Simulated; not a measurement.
# Hf2Si4, PBE: a self-consistent calculation at fixed positions

Program: an electronic-structure code (development build), plane waves with its own PAW datasets. The cell is a known structure type with other elements put in, then strained and with its atoms displaced. It was generated, and needn't be a real material.

## Input

Lengths are in Å, energies in eV and positions fractional. Keys for the starting density, mixing and convergence are left out.

```yaml
crystal:
  lattice:
    - [3.743223, -0.003833, 0.037568]
    - [1.879149, -7.542674, 0.012151]
    - [-0.037217, -0.003342, -3.648136]
  atoms:
    - { symbol: Hf, position: [0.056055, 0.771302, 0.689703] }
    - { symbol: Hf, position: [0.792424, 0.239947, 0.22126] }
    - { symbol: Si, position: [0.698971, 0.458615, 0.759553] }
    - { symbol: Si, position: [0.20957, 0.510371, 0.296622] }
    - { symbol: Si, position: [0.490331, 0.135701, 0.702949] }
    - { symbol: Si, position: [0.5318, 0.85354, 0.18764] }
kpoints:
  mp_grid: { grid: [5, 3, 5], shift: [0.5, 0.5, 0.5] }
magnetization:
  spin_polarized: false
scf:
  occupations: { method: fermi_dirac }
  lower_state_search: "off"
hamiltonian:
  pseudopotentials: { kind: paw }
  xc: pbe
basis:
  ecutwfc: 420
```

## Result

- Free energy: -33986.0323 eV per cell, -5664.3387 eV per atom (its zero depends on the PAW datasets)
- Energy extrapolated to zero smearing: -33985.9981 eV per cell
- Valence electrons: 68
- k-points at the start of the run: 38
- Spin: not polarised

Electrons near each atom are the smooth valence density's integral over a sphere (radii in Å: Hf 1.40, Si 1.40). The spheres may overlap, only waves up to 11 Å⁻¹ are summed, and the values aren't ionic charges.

| Atom | Electrons |
|---|---|
| Hf 1 | 24.18 |
| Hf 2 | 24.52 |
| Si 3 | 3.70 |
| Si 4 | 3.62 |
| Si 5 | 3.57 |
| Si 6 | 3.38 |

Long-wave Fourier components of the smooth valence density, as its integral over the cell times exp(-iG·r), in electrons:

| h k l | d, Å | Re | Im |
|---|---|---|---|
| 0 1 0 | 7.541 | 2.42 | -0.68 |
| 0 2 0 | 3.770 | -36.3 | 3.40 |
| 0 0 1 | 3.648 | -3.97 | -1.02 |
| 1 1 0 | 3.634 | 26.4 | 13.7 |
| 1 0 0 | 3.631 | 19.9 | 12.4 |
| 0 1 1 | 3.286 | -32.9 | -8.18 |
| 0 1 -1 | 3.281 | 32.3 | -10.7 |
| 1 2 0 | 3.005 | -17.1 | -7.55 |
| 1 -1 0 | 2.999 | -21.8 | -11.4 |
| 0 2 1 | 2.624 | -2.34 | 0.03 |
| 0 2 -1 | 2.619 | 7.54 | -2.56 |
| 1 1 -1 | 2.600 | 15.6 | 1.56 |
| 1 0 -1 | 2.599 | -23.6 | -4.16 |
| 1 1 1 | 2.550 | -15.3 | -13.9 |

This state isn't known to be the ground state.
